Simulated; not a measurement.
# P2Ni2Y, a composed functional: a self-consistent calculation at fixed positions

Program: an electronic-structure code (development build), plane waves with its own PAW datasets. The cell matches entry 1538586 of the Crystallography Open Database, at 0.975 times its volume per atom.

## Input

Lengths are in Å, energies in eV and positions fractional. Keys for the starting density, mixing and convergence are left out.

```yaml
crystal:
  lattice:
    - [0.0, 3.82698, 0.0]
    - [3.82698, 0.0, 0.0]
    - [1.91349, 1.91349, -4.627283]
  atoms:
    - { symbol: P, position: [0.375, 0.375, 0.25], spin: 0.0 }
    - { symbol: P, position: [0.625, 0.625, 0.75], spin: 0.0 }
    - { symbol: Ni, position: [0.75, 0.25, 0.5], spin: 2.0 }
    - { symbol: Ni, position: [0.25, 0.75, 0.5], spin: -2.0 }
    - { symbol: "Y", position: [0.0, 0.0, 0.0], spin: 0.0 }
kpoints:
  mp_grid: { grid: [3, 3, 2], shift: [0, 0, 0] }
magnetization:
  spin_polarized: true
scf:
  occupations: { method: fermi_dirac }
hamiltonian:
  pseudopotentials: { kind: paw }
  xc: { preset: r2scan0, exx: 0.2 }
basis:
  ecutwfc: 500
```

## Result

The hybrid ran on the mesh above. Its free energy and density were then corrected to a 5×5×4 mesh, by adding the change that an r2SCAN run showed between the two meshes.

- Free energy: -17068.6370 eV per cell, -3413.7274 eV per atom (its zero depends on the PAW datasets)
- Valence electrons: 57
- k-points at the start of the run: 8
- Spin: collinear
- Total spin moment of the cell: about -0.2 μB

Electrons near each atom are the smooth valence density's integral over a sphere (radii in Å: P 1.39, Ni 1.38, Y 1.40). The spheres may overlap, only waves up to 11 Å⁻¹ are summed, and the values aren't ionic charges. The spin moments are the program's own, from other spheres that don't overlap.

| Atom | Electrons | Spin moment, μB |
|---|---|---|
| P 1 | 5.20 | -0.02 |
| P 2 | 5.20 | -0.02 |
| Ni 3 | 18.43 | -0.08 |
| Ni 4 | 18.43 | -0.08 |
| Y 5 | 9.02 | -0.01 |

Long-wave Fourier components of the smooth valence density, as its integral over the cell times exp(-iG·r), in electrons:

| h k l | d, Å | Re | Im |
|---|---|---|---|
| 0 0 1 | 4.627 | -24.2 | 0.00 |
| 0 1 0 | 3.537 | 2.85 | 0.00 |
| 0 1 1 | 3.537 | 2.85 | 0.00 |
| 1 0 0 | 3.537 | 2.85 | 0.00 |
| 1 0 1 | 3.537 | 2.85 | 0.00 |
| 1 1 1 | 2.706 | -18.8 | 0.00 |
| 1 -1 0 | 2.706 | -18.8 | 0.00 |
| 0 1 -1 | 2.402 | 5.17 | 0.00 |
| 1 0 -1 | 2.402 | 5.17 | 0.00 |
| 0 1 2 | 2.402 | 5.18 | 0.00 |
| 1 0 2 | 2.402 | 5.18 | 0.00 |
| 1 1 0 | 2.336 | 27.4 | 0.00 |
| 1 1 2 | 2.336 | 27.4 | 0.00 |
| 1 -1 1 | 2.336 | 27.4 | 0.00 |

This state isn't known to be the ground state.
